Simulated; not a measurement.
# Ni2Si2As, r2SCAN: a self-consistent calculation at fixed positions

Program: an electronic-structure code (development build), plane waves with its own PAW datasets. The cell is a known structure type with other elements put in, at an estimated volume. It was generated, and needn't be a real material.

## Input

Lengths are in Å, energies in eV and positions fractional. Keys for the starting density, mixing and convergence are left out.

```yaml
crystal:
  lattice:
    - [0.0, 3.904796, 0.0]
    - [3.904796, 0.0, 0.0]
    - [1.952398, 1.952398, -4.746811]
  atoms:
    - { symbol: Ni, position: [0.75, 0.25, 0.5] }
    - { symbol: Ni, position: [0.25, 0.75, 0.5] }
    - { symbol: Si, position: [0.375, 0.375, 0.25] }
    - { symbol: Si, position: [0.625, 0.625, 0.75] }
    - { symbol: As, position: [0.0, 0.0, 0.0] }
kpoints:
  mp_grid: { grid: [5, 5, 4], shift: [0.0, 0.0, 0.5] }
magnetization:
  spin_polarized: false
scf:
  occupations: { method: fermi_dirac, width: 0.1024 }
  lower_state_search: "off"
hamiltonian:
  pseudopotentials: { kind: paw }
  xc: r2scan
basis:
  ecutwfc: 500
```

## Result

- Free energy: -17833.0375 eV per cell, -3566.6075 eV per atom (its zero depends on the PAW datasets)
- Energy extrapolated to zero smearing: -17832.9929 eV per cell
- Valence electrons: 59
- k-points at the start of the run: 30
- Spin: not polarised

Electrons near each atom are the smooth valence density's integral over a sphere (radii in Å: Ni 1.38, Si 1.40, As 1.40). The spheres may overlap, only waves up to 11 Å⁻¹ are summed, and the values aren't ionic charges.

| Atom | Electrons |
|---|---|
| Ni 1 | 18.01 |
| Ni 2 | 18.01 |
| Si 3 | 3.65 |
| Si 4 | 3.65 |
| As 5 | 13.73 |

Long-wave Fourier components of the smooth valence density, as its integral over the cell times exp(-iG·r), in electrons:

| h k l | d, Å | Re | Im |
|---|---|---|---|
| 0 0 1 | 4.747 | -19.4 | 0.00 |
| 0 1 0 | 3.611 | 8.79 | 0.00 |
| 0 1 1 | 3.611 | 8.79 | 0.00 |
| 1 0 0 | 3.611 | 8.79 | 0.00 |
| 1 0 1 | 3.611 | 8.79 | 0.00 |
| 1 1 1 | 2.761 | -15.1 | 0.00 |
| 1 -1 0 | 2.761 | -15.1 | 0.00 |
| 0 1 2 | 2.458 | 9.28 | 0.00 |
| 0 1 -1 | 2.458 | 9.28 | 0.00 |
| 1 0 2 | 2.458 | 9.28 | 0.00 |
| 1 0 -1 | 2.458 | 9.28 | 0.00 |
| 1 1 0 | 2.387 | 32.3 | 0.00 |
| 1 -1 1 | 2.387 | 32.3 | 0.00 |
| 1 -1 -1 | 2.387 | 32.3 | 0.00 |

This state isn't known to be the ground state.
